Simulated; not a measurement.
# Ni8Li4Sn4, PBE: a self-consistent calculation at fixed positions

Program: an electronic-structure code (development build), plane waves with its own PAW datasets. The cell is strained, with displaced atoms. It was generated, and needn't be a real material.

## Input

Lengths are in Å, energies in eV and positions fractional. Keys for the starting density, mixing and convergence are left out.

```yaml
crystal:
  lattice:
    - [-5.930991, -0.10331, -0.007771]
    - [0.007771, 0.086818, 6.061544]
    - [3.06492, 5.969395, -2.940069]
  atoms:
    - { symbol: Ni, position: [0.900534, 0.346296, 0.247011] }
    - { symbol: Ni, position: [0.37978, 0.856338, 0.243669] }
    - { symbol: Ni, position: [0.624905, 0.59074, 0.741749] }
    - { symbol: Ni, position: [0.117392, 0.119599, 0.747971] }
    - { symbol: Ni, position: [0.628816, 0.125207, 0.726996] }
    - { symbol: Ni, position: [0.094838, 0.583138, 0.73632] }
    - { symbol: Ni, position: [0.874614, 0.869551, 0.224936] }
    - { symbol: Ni, position: [0.370616, 0.34653, 0.202293] }
    - { symbol: Li, position: [0.798881, 0.721422, 0.512893] }
    - { symbol: Li, position: [0.234306, 0.27503, 0.482751] }
    - { symbol: Li, position: [0.983965, 0.476403, 0.998738] }
    - { symbol: Li, position: [0.456616, 0.03005, 0.047455] }
    - { symbol: Sn, position: [0.038693, 0.989126, 0.037617] }
    - { symbol: Sn, position: [0.485755, 0.514469, 0.019994] }
    - { symbol: Sn, position: [0.676624, 0.260034, 0.430713] }
    - { symbol: Sn, position: [0.25561, 0.771476, 0.507268] }
kpoints:
  mp_grid: { grid: [4, 4, 3], shift: [0.0, 0.5, 0.0] }
magnetization:
  spin_polarized: false
scf:
  occupations: { method: fermi_dirac }
  lower_state_search: "off"
hamiltonian:
  pseudopotentials: { kind: paw }
  xc: pbe
basis:
  ecutwfc: 420
```

## Result

- Free energy: -71632.7532 eV per cell, -4477.0471 eV per atom (its zero depends on the PAW datasets)
- Energy extrapolated to zero smearing: -71632.5989 eV per cell
- Valence electrons: 212
- k-points at the start of the run: 24
- Spin: not polarised

Electrons near each atom are the smooth valence density's integral over a sphere (radii in Å: Ni 1.38, Li 1.40, Sn 1.40). The spheres may overlap, only waves up to 11 Å⁻¹ are summed, and the values aren't ionic charges.

| Atom | Electrons |
|---|---|
| Ni 1 | 17.76 |
| Ni 2 | 18.04 |
| Ni 3 | 17.58 |
| Ni 4 | 17.54 |
| Ni 5 | 17.47 |
| Ni 6 | 17.63 |
| Ni 7 | 17.78 |
| Ni 8 | 18.40 |
| Li 9 | 3.20 |
| Li 10 | 3.36 |
| Li 11 | 3.28 |
| Li 12 | 3.91 |
| Sn 13 | 12.73 |
| Sn 14 | 12.67 |
| Sn 15 | 12.90 |
| Sn 16 | 12.50 |

Long-wave Fourier components of the smooth valence density, as its integral over the cell times exp(-iG·r), in electrons:

| h k l | d, Å | Re | Im |
|---|---|---|---|
| 0 0 1 | 5.957 | 4.23 | -8.88 |
| 0 1 0 | 5.465 | -1.78 | -7.01 |
| 1 0 -1 | 5.383 | 4.11 | -7.80 |
| 0 1 -1 | 5.339 | 0.61 | 7.89 |
| 1 0 0 | 5.236 | -0.28 | -4.20 |
| 1 -1 0 | 4.242 | 1.24 | -5.96 |
| 1 1 -1 | 4.234 | -0.69 | 5.13 |
| 1 -1 -1 | 3.531 | 31.1 | 3.02 |
| 1 1 -2 | 3.458 | 14.7 | 1.59 |
| 1 1 0 | 3.443 | 23.6 | -1.22 |
| 1 -1 1 | 3.384 | 37.0 | 3.10 |
| 0 1 1 | 3.366 | -1.75 | -8.91 |
| 1 0 -2 | 3.353 | 0.52 | -9.61 |
| 0 1 -2 | 3.278 | -4.56 | 11.0 |

This state isn't known to be the ground state.
